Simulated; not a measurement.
# Pd2SnLu, a composed functional: a self-consistent calculation at fixed positions

Program: an electronic-structure code (development build), plane waves with its own PAW datasets. The cell is a known structure type with other elements put in, then strained and with its atoms displaced. It was generated, and needn't be a real material.

## Input

Lengths are in Å, energies in eV and positions fractional. Keys for the starting density, mixing and convergence are left out.

```yaml
crystal:
  lattice:
    - [-0.002199, 3.366355, 3.352873]
    - [3.371302, -0.000203, 3.350877]
    - [3.374794, 3.36785, -0.003695]
  atoms:
    - { symbol: Pd, position: [0.246193, 0.241149, 0.259027] }
    - { symbol: Pd, position: [0.790338, 0.739745, 0.759912] }
    - { symbol: Sn, position: [0.494607, 0.472679, 0.506164] }
    - { symbol: Lu, position: [0.03175, 0.973816, 0.991813] }
kpoints:
  mp_grid: { grid: [5, 5, 5], shift: [0.5, 0.0, 0.5] }
magnetization:
  spin_polarized: false
scf:
  occupations: { method: gaussian, width: 0.0215 }
  lower_state_search: "off"
hamiltonian:
  pseudopotentials: { kind: paw }
  xc: { exchange: { rpbe: 0.56, rpw86: 0.44 }, correlation: pbesol }
basis:
  ecutwfc: 420
```

## Result

- Free energy: -34858.7617 eV per cell, -8714.6904 eV per atom (its zero depends on the PAW datasets)
- Energy extrapolated to zero smearing: -34858.7613 eV per cell
- Valence electrons: 75
- k-points at the start of the run: 63
- Spin: not polarised

Electrons near each atom are the smooth valence density's integral over a sphere (radii in Å: Pd 1.40, Sn 1.40, Lu 1.40). The spheres may overlap, only waves up to 11 Å⁻¹ are summed, and the values aren't ionic charges.

| Atom | Electrons |
|---|---|
| Pd 1 | 17.36 |
| Pd 2 | 17.38 |
| Sn 3 | 12.33 |
| Lu 4 | 22.95 |

Long-wave Fourier components of the smooth valence density, as its integral over the cell times exp(-iG·r), in electrons:

| h k l | d, Å | Re | Im |
|---|---|---|---|
| 0 0 1 | 3.889 | 9.72 | 1.39 |
| 1 0 0 | 3.887 | 13.1 | -4.65 |
| 0 1 0 | 3.884 | 9.41 | 1.51 |
| 1 1 1 | 3.883 | 6.03 | -0.87 |
| 0 1 1 | 3.374 | 1.31 | 5.13 |
| 1 0 1 | 3.367 | 2.25 | 1.63 |
| 1 1 0 | 3.354 | 1.88 | 2.57 |
| 1 1 2 | 2.384 | 39.2 | -1.39 |
| 1 -1 0 | 2.383 | 38.3 | -9.33 |
| 1 0 -1 | 2.381 | 39.1 | -4.20 |
| 0 1 -1 | 2.377 | 39.3 | 5.21 |
| 1 2 1 | 2.377 | 38.9 | 3.75 |
| 2 1 1 | 2.376 | 38.1 | -5.46 |
| 0 1 2 | 2.034 | 7.00 | 2.88 |

This state isn't known to be the ground state.
